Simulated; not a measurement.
# Sr2MnO4, r2SCAN: a self-consistent calculation at fixed positions

Program: an electronic-structure code (development build), plane waves with its own PAW datasets. The cell matches entry 1008125 of the Crystallography Open Database, at 1.004 times its volume per atom.

## Input

Lengths are in Å, energies in eV and positions fractional. Keys for the starting density, mixing and convergence are left out.

```yaml
crystal:
  lattice:
    - [-1.89624114, 1.89624114, 6.25704497]
    - [1.89624114, -1.89624114, 6.25704497]
    - [1.89624114, 1.89624114, -6.25704497]
  atoms:
    - { symbol: Sr, position: [0.356, 0.356, 0.0] }
    - { symbol: Sr, position: [0.644, 0.644, 0.0] }
    - { symbol: Mn, position: [0.0, 0.0, 0.0] }
    - { symbol: O, position: [0.5, 0.0, 0.5] }
    - { symbol: O, position: [0.0, 0.5, 0.5] }
    - { symbol: O, position: [0.157, 0.157, 0.0] }
    - { symbol: O, position: [0.843, 0.843, 0.0] }
kpoints:
  mp_grid: { grid: [5, 5, 7], shift: [0.0, 0.0, 0.0] }
magnetization:
  spin_polarized: false
scf:
  occupations: { method: tetrahedron }
  lower_state_search: "off"
hamiltonian:
  pseudopotentials: { kind: paw }
  xc: r2scan
basis:
  ecutwfc: 500
```

## Result

- Free energy: -13295.5021 eV per cell, -1899.3574 eV per atom (its zero depends on the PAW datasets)
- Valence electrons: 59
- k-points at the start of the run: 54
- Spin: not polarised

Electrons near each atom are the smooth valence density's integral over a sphere (radii in Å: Sr 1.40, Mn 1.40, O 0.95). The spheres may overlap, only waves up to 11 Å⁻¹ are summed, and the values aren't ionic charges.

| Atom | Electrons |
|---|---|
| Sr 1 | 8.11 |
| Sr 2 | 8.11 |
| Mn 3 | 15.77 |
| O 4 | 5.75 |
| O 5 | 5.75 |
| O 6 | 5.68 |
| O 7 | 5.68 |

Long-wave Fourier components of the smooth valence density, as its integral over the cell times exp(-iG·r), in electrons:

| h k l | d, Å | Re | Im |
|---|---|---|---|
| 1 1 -1 | 6.257 | 16.5 | 0.00 |
| 0 1 0 | 3.630 | 9.82 | 0.00 |
| 0 1 -1 | 3.630 | 9.82 | 0.00 |
| 1 0 0 | 3.630 | 9.82 | 0.00 |
| 1 0 -1 | 3.630 | 9.82 | 0.00 |
| 2 2 -2 | 3.128 | 4.40 | 0.00 |
| 1 2 -2 | 2.806 | 8.98 | 0.00 |
| 1 2 -1 | 2.806 | 8.98 | 0.00 |
| 2 1 -2 | 2.806 | 8.98 | 0.00 |
| 2 1 -1 | 2.806 | 8.98 | 0.00 |
| 0 0 1 | 2.682 | 17.7 | 0.00 |
| 1 -1 0 | 2.682 | 17.7 | 0.00 |
| 0 2 -1 | 2.465 | -3.59 | 0.00 |
| 1 1 0 | 2.465 | -3.59 | 0.00 |

This state isn't known to be the ground state.
